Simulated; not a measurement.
# Cd2Au2, a composed functional: a self-consistent calculation at fixed positions

Program: an electronic-structure code (development build), plane waves with its own PAW datasets. The cell matches entry 1510072 of the Crystallography Open Database, at 1.018 times its volume per atom.

## Input

Lengths are in Å, energies in eV and positions fractional. Keys for the starting density, mixing and convergence are left out.

```yaml
crystal:
  lattice:
    - [4.793479, 0.0, 0.0]
    - [0.0, 3.173183, 0.0]
    - [0.0, 0.0, 4.893986]
  atoms:
    - { symbol: Cd, position: [0.25, 0.0, 0.312] }
    - { symbol: Cd, position: [0.75, 0.0, 0.688] }
    - { symbol: Au, position: [0.25, 0.5, 0.812] }
    - { symbol: Au, position: [0.75, 0.5, 0.188] }
kpoints:
  mp_grid: { grid: [4, 6, 4], shift: [0.0, 0.5, 0.0] }
magnetization:
  spin_polarized: false
scf:
  occupations: { method: fermi_dirac, width: 0.012 }
  lower_state_search: "off"
hamiltonian:
  pseudopotentials: { kind: paw }
  xc: { exchange: r2scan, correlation: pbesol }
basis:
  ecutwfc: 500
```

## Result

- Free energy: -42909.7114 eV per cell, -10727.4279 eV per atom (its zero depends on the PAW datasets)
- Energy extrapolated to zero smearing: -42909.7105 eV per cell
- Valence electrons: 78
- k-points at the start of the run: 27
- Spin: not polarised

Electrons near each atom are the smooth valence density's integral over a sphere (radii in Å: Cd 1.40, Au 1.40). The spheres may overlap, only waves up to 11 Å⁻¹ are summed, and the values aren't ionic charges.

| Atom | Electrons |
|---|---|
| Cd 1 | 18.78 |
| Cd 2 | 18.78 |
| Au 3 | 17.89 |
| Au 4 | 17.89 |

Long-wave Fourier components of the smooth valence density, as its integral over the cell times exp(-iG·r), in electrons:

| h k l | d, Å | Re | Im |
|---|---|---|---|
| 0 0 1 | 4.894 | -0.94 | 0.00 |
| 1 0 1 | 3.425 | -2.81 | 0.00 |
| 1 0 -1 | 3.425 | 2.81 | 0.00 |
| 0 1 0 | 3.173 | 3.28 | 0.00 |
| 0 1 1 | 2.663 | -17.3 | 0.00 |
| 0 1 -1 | 2.663 | -17.3 | 0.00 |
| 0 0 2 | 2.447 | -29.8 | 0.00 |
| 2 0 0 | 2.397 | -40.9 | 0.00 |
| 1 1 1 | 2.328 | -36.7 | 0.00 |
| 1 1 -1 | 2.328 | 36.7 | 0.00 |
| 1 -1 1 | 2.328 | -36.7 | 0.00 |
| 1 -1 -1 | 2.328 | 36.7 | 0.00 |
| 1 0 2 | 2.179 | 25.8 | 0.00 |
| 1 0 -2 | 2.179 | -25.8 | 0.00 |

This state isn't known to be the ground state.
